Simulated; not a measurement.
# Zr3SbN4Br4, PBE: a self-consistent calculation at fixed positions

Program: an electronic-structure code (development build), plane waves with its own PAW datasets. The cell is a crystal's, with a point defect. It was generated, and needn't be a real material.

## Input

Lengths are in Å, energies in eV and positions fractional. Keys for the starting density, mixing and convergence are left out.

```yaml
crystal:
  lattice:
    - [4.163871, 3.922124, -0.051688]
    - [-3.921331, 3.643348, -0.05112]
    - [-0.0006, -0.1249, 8.738232]
  atoms:
    - { symbol: Zr, position: [0.239377, 0.254887, 0.094177] }
    - { symbol: Sb, position: [0.749918, 0.741191, 0.097851] }
    - { symbol: Zr, position: [0.755444, 0.252958, 0.907945] }
    - { symbol: Zr, position: [0.245943, 0.754492, 0.897594] }
    - { symbol: "N", position: [0.005075, 0.003431, 0.963235] }
    - { symbol: "N", position: [0.505313, 0.492141, 0.968068] }
    - { symbol: "N", position: [0.49826, 0.000393, 0.034382] }
    - { symbol: "N", position: [0.989759, 0.50775, 0.033041] }
    - { symbol: Br, position: [0.995847, 0.990212, 0.34745] }
    - { symbol: Br, position: [0.502829, 0.518988, 0.345262] }
    - { symbol: Br, position: [0.497967, 0.993396, 0.644623] }
    - { symbol: Br, position: [0.996921, 0.5081, 0.654494] }
kpoints:
  mp_grid: { grid: [3, 4, 2], shift: [0.5, 0.0, 0.0] }
magnetization:
  spin_polarized: true
scf:
  occupations: { method: gaussian, width: 0.0194 }
hamiltonian:
  pseudopotentials: { kind: paw }
  xc: pbe
total_charge: 2
basis:
  ecutwfc: 420
```

## Result

- Free energy: -31728.7833 eV per cell, -2644.0653 eV per atom (its zero depends on the PAW datasets)
- Energy extrapolated to zero smearing: -31728.7827 eV per cell
- Valence electrons: 97
- k-points at the start of the run: 14
- Spin: collinear
- Total spin moment of the cell: about 0.7 μB

Electrons near each atom are the smooth valence density's integral over a sphere (radii in Å: Zr 1.40, Sb 1.40, N 1.02, Br 1.40). The spheres may overlap, only waves up to 11 Å⁻¹ are summed, and the values aren't ionic charges. The spin moments are the program's own, from other spheres that don't overlap.

| Atom | Electrons | Spin moment, μB |
|---|---|---|
| Zr 1 | 10.10 | 0.00 |
| Sb 2 | 13.14 | 0.00 |
| Zr 3 | 10.22 | 0.00 |
| Zr 4 | 10.06 | 0.00 |
| N 5 | 5.01 | 0.01 |
| N 6 | 4.97 | 0.01 |
| N 7 | 4.90 | 0.00 |
| N 8 | 5.05 | 0.00 |
| Br 9 | 5.85 | 0.08 |
| Br 10 | 5.86 | 0.10 |
| Br 11 | 5.86 | 0.23 |
| Br 12 | 5.91 | 0.14 |

Long-wave Fourier components of the smooth valence density, as its integral over the cell times exp(-iG·r), in electrons:

| h k l | d, Å | Re | Im |
|---|---|---|---|
| 0 0 1 | 8.736 | 41.8 | -1.75 |
| 1 0 0 | 5.707 | 1.16 | 3.57 |
| 0 1 0 | 5.340 | -0.82 | 4.30 |
| 1 0 -1 | 4.822 | -1.50 | 2.33 |
| 1 0 1 | 4.734 | 3.60 | 3.12 |
| 0 1 -1 | 4.598 | -2.89 | 0.64 |
| 0 1 1 | 4.515 | 0.92 | 1.60 |
| 0 0 2 | 4.368 | 21.9 | -2.84 |
| 1 -1 0 | 4.036 | 2.79 | -0.95 |
| 1 1 0 | 3.775 | -2.90 | -1.77 |
| 1 -1 1 | 3.666 | 3.22 | -27.8 |
| 1 -1 -1 | 3.662 | 2.11 | 25.8 |
| 1 0 -2 | 3.503 | -3.15 | 1.22 |
| 1 1 -1 | 3.501 | -1.90 | -9.73 |

This state isn't known to be the ground state.
